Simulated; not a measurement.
# Cl8Sn4, PBEsol with spin-orbit coupling: a self-consistent calculation at fixed positions

Program: an electronic-structure code (development build), plane waves with its own PAW datasets. The cell is strained, with displaced atoms. It was generated, and needn't be a real material.

## Input

Lengths are in Å, energies in eV and positions fractional. Keys for the starting density, mixing and convergence are left out.

```yaml
crystal:
  lattice:
    - [8.039819, 0.068724, 0.153276]
    - [0.081193, 9.403786, 0.12029]
    - [0.087131, 0.057878, 4.305692]
  atoms:
    - { symbol: Cl, position: [0.012069, 0.83431, 0.25342] }
    - { symbol: Cl, position: [0.99466, 0.140585, 0.763783] }
    - { symbol: Cl, position: [0.524945, 0.655276, 0.238044] }
    - { symbol: Cl, position: [0.480136, 0.346529, 0.765617] }
    - { symbol: Cl, position: [0.647927, 0.081905, 0.245586] }
    - { symbol: Cl, position: [0.34399, 0.919764, 0.748708] }
    - { symbol: Cl, position: [0.144838, 0.423453, 0.256516] }
    - { symbol: Cl, position: [0.850374, 0.584971, 0.767002] }
    - { symbol: Sn, position: [0.234516, 0.073041, 0.231655] }
    - { symbol: Sn, position: [0.765116, 0.920796, 0.739771] }
    - { symbol: Sn, position: [0.719154, 0.437495, 0.222538] }
    - { symbol: Sn, position: [0.269202, 0.571302, 0.77025] }
kpoints:
  mp_grid: { grid: [3, 2, 4], shift: [0.0, 0.0, 0.0] }
magnetization:
  noncollinear: true
  spin_orbit: true
scf:
  occupations: { method: fermi_dirac }
hamiltonian:
  pseudopotentials: { kind: paw_fr }
  xc: pbesol
basis:
  ecutwfc: 420
```

## Result

- Free energy: -32305.5028 eV per cell, -2692.1252 eV per atom (its zero depends on the PAW datasets)
- Energy extrapolated to zero smearing: -32305.5028 eV per cell
- Valence electrons: 112
- k-points at the start of the run: 14
- Spin: spinor wavefunctions, with every site's spin moment under 0.01 μB

Electrons near each atom are the smooth valence density's integral over a sphere (radii in Å: Cl 1.28, Sn 1.40). The spheres may overlap, only waves up to 11 Å⁻¹ are summed, and the values aren't ionic charges.

| Atom | Electrons |
|---|---|
| Cl 1 | 6.13 |
| Cl 2 | 6.15 |
| Cl 3 | 6.18 |
| Cl 4 | 6.15 |
| Cl 5 | 6.16 |
| Cl 6 | 6.17 |
| Cl 7 | 6.16 |
| Cl 8 | 6.18 |
| Sn 9 | 11.91 |
| Sn 10 | 11.89 |
| Sn 11 | 11.98 |
| Sn 12 | 11.92 |

Long-wave Fourier components of the smooth valence density, as the integral over the cell of the density times exp(-iG·r), in electrons:

| h k l | d, Å | Re | Im |
|---|---|---|---|
| 0 1 0 | 9.400 | -0.57 | 1.96 |
| 1 0 0 | 8.034 | -1.07 | -0.26 |
| 1 1 0 | 6.158 | 4.57 | 0.35 |
| 1 -1 0 | 6.059 | 8.53 | -1.76 |
| 0 2 0 | 4.700 | 30.1 | -1.18 |
| 0 0 1 | 4.302 | 5.18 | 0.03 |
| 1 2 0 | 4.086 | -16.5 | -1.11 |
| 1 -2 0 | 4.028 | 15.0 | 0.58 |
| 2 0 0 | 4.017 | -25.1 | -2.36 |
| 0 1 1 | 3.951 | -13.3 | -0.34 |
| 0 1 -1 | 3.874 | 7.97 | -1.85 |
| 1 0 1 | 3.856 | -0.05 | 0.10 |
| 1 0 -1 | 3.733 | -1.45 | -1.26 |
| 2 1 0 | 3.716 | -9.64 | 0.25 |

This state isn't known to be the ground state.
